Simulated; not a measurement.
# Tl3Sb4S8, a composed functional: a self-consistent calculation at fixed positions

Program: an electronic-structure code (development build), plane waves with its own PAW datasets. The cell is a crystal's, with a point defect. It was generated, and needn't be a real material.

## Input

Lengths are in Å, energies in eV and positions fractional. Keys for the starting density, mixing and convergence are left out.

```yaml
crystal:
  lattice:
    - [6.09493, -0.031201, -0.055228]
    - [-1.462706, 6.021157, -0.004555]
    - [-1.8077, -2.768742, 11.360363]
  atoms:
    - { symbol: Tl, position: [0.416438, 0.728607, 0.328048] }
    - { symbol: Tl, position: [0.09334, 0.313044, 0.919644] }
    - { symbol: Tl, position: [0.882345, 0.684896, 0.065423] }
    - { symbol: Sb, position: [0.623854, 0.200504, 0.15943] }
    - { symbol: Sb, position: [0.37925, 0.758589, 0.83117] }
    - { symbol: Sb, position: [0.067671, 0.200999, 0.416515] }
    - { symbol: Sb, position: [0.968039, 0.79741, 0.57291] }
    - { symbol: S, position: [0.419915, 0.807387, 0.08689] }
    - { symbol: S, position: [0.578884, 0.137064, 0.904517] }
    - { symbol: S, position: [0.01287, 0.237588, 0.171889] }
    - { symbol: S, position: [0.991003, 0.74894, 0.832955] }
    - { symbol: S, position: [0.616583, 0.2058, 0.379749] }
    - { symbol: S, position: [0.37917, 0.794251, 0.626491] }
    - { symbol: S, position: [0.996735, 0.807462, 0.376205] }
    - { symbol: S, position: [0.015167, 0.19413, 0.638255] }
kpoints:
  mp_grid: { grid: [3, 3, 2], shift: [0.5, 0.5, 0.5] }
magnetization:
  spin_polarized: false
scf:
  occupations: { method: fermi_dirac }
  lower_state_search: "off"
hamiltonian:
  pseudopotentials: { kind: paw }
  xc: { exchange: { pbe: 0.22, slater: 0.78 }, correlation: lda }
basis:
  ecutwfc: 420
```

## Result

- Free energy: -66269.4343 eV per cell, -4417.9623 eV per atom (its zero depends on the PAW datasets)
- Energy extrapolated to zero smearing: -66269.3156 eV per cell
- Valence electrons: 147
- k-points at the start of the run: 9
- Spin: not polarised

Electrons near each atom are the smooth valence density's integral over a sphere (radii in Å: Tl 1.40, Sb 1.40, S 1.32). The spheres may overlap, only waves up to 11 Å⁻¹ are summed, and the values aren't ionic charges.

| Atom | Electrons |
|---|---|
| Tl 1 | 11.22 |
| Tl 2 | 11.17 |
| Tl 3 | 11.17 |
| Sb 4 | 13.20 |
| Sb 5 | 13.26 |
| Sb 6 | 13.01 |
| Sb 7 | 13.17 |
| S 8 | 5.31 |
| S 9 | 5.32 |
| S 10 | 5.32 |
| S 11 | 5.26 |
| S 12 | 5.19 |
| S 13 | 5.26 |
| S 14 | 5.49 |
| S 15 | 5.26 |

Long-wave Fourier components of the smooth valence density, as its integral over the cell times exp(-iG·r), in electrons:

| h k l | d, Å | Re | Im |
|---|---|---|---|
| 0 0 1 | 11.335 | 5.00 | -9.44 |
| 0 1 0 | 5.837 | 13.4 | 11.9 |
| 0 1 -1 | 5.787 | 7.28 | -3.21 |
| 1 0 0 | 5.775 | 16.7 | -7.11 |
| 0 0 2 | 5.668 | 7.25 | 10.5 |
| 1 0 -1 | 5.667 | -28.7 | -1.86 |
| 1 -1 0 | 4.840 | -14.7 | 11.5 |
| 1 0 1 | 4.746 | -0.65 | 14.0 |
| 0 1 1 | 4.745 | -26.9 | -5.34 |
| 0 1 -2 | 4.666 | -4.57 | -0.13 |
| 1 0 -2 | 4.571 | 2.42 | 9.09 |
| 1 -1 1 | 4.480 | -19.4 | 1.67 |
| 1 -1 -1 | 4.423 | -15.5 | -2.07 |
| 1 1 -1 | 3.783 | -15.8 | 5.53 |

This state isn't known to be the ground state.
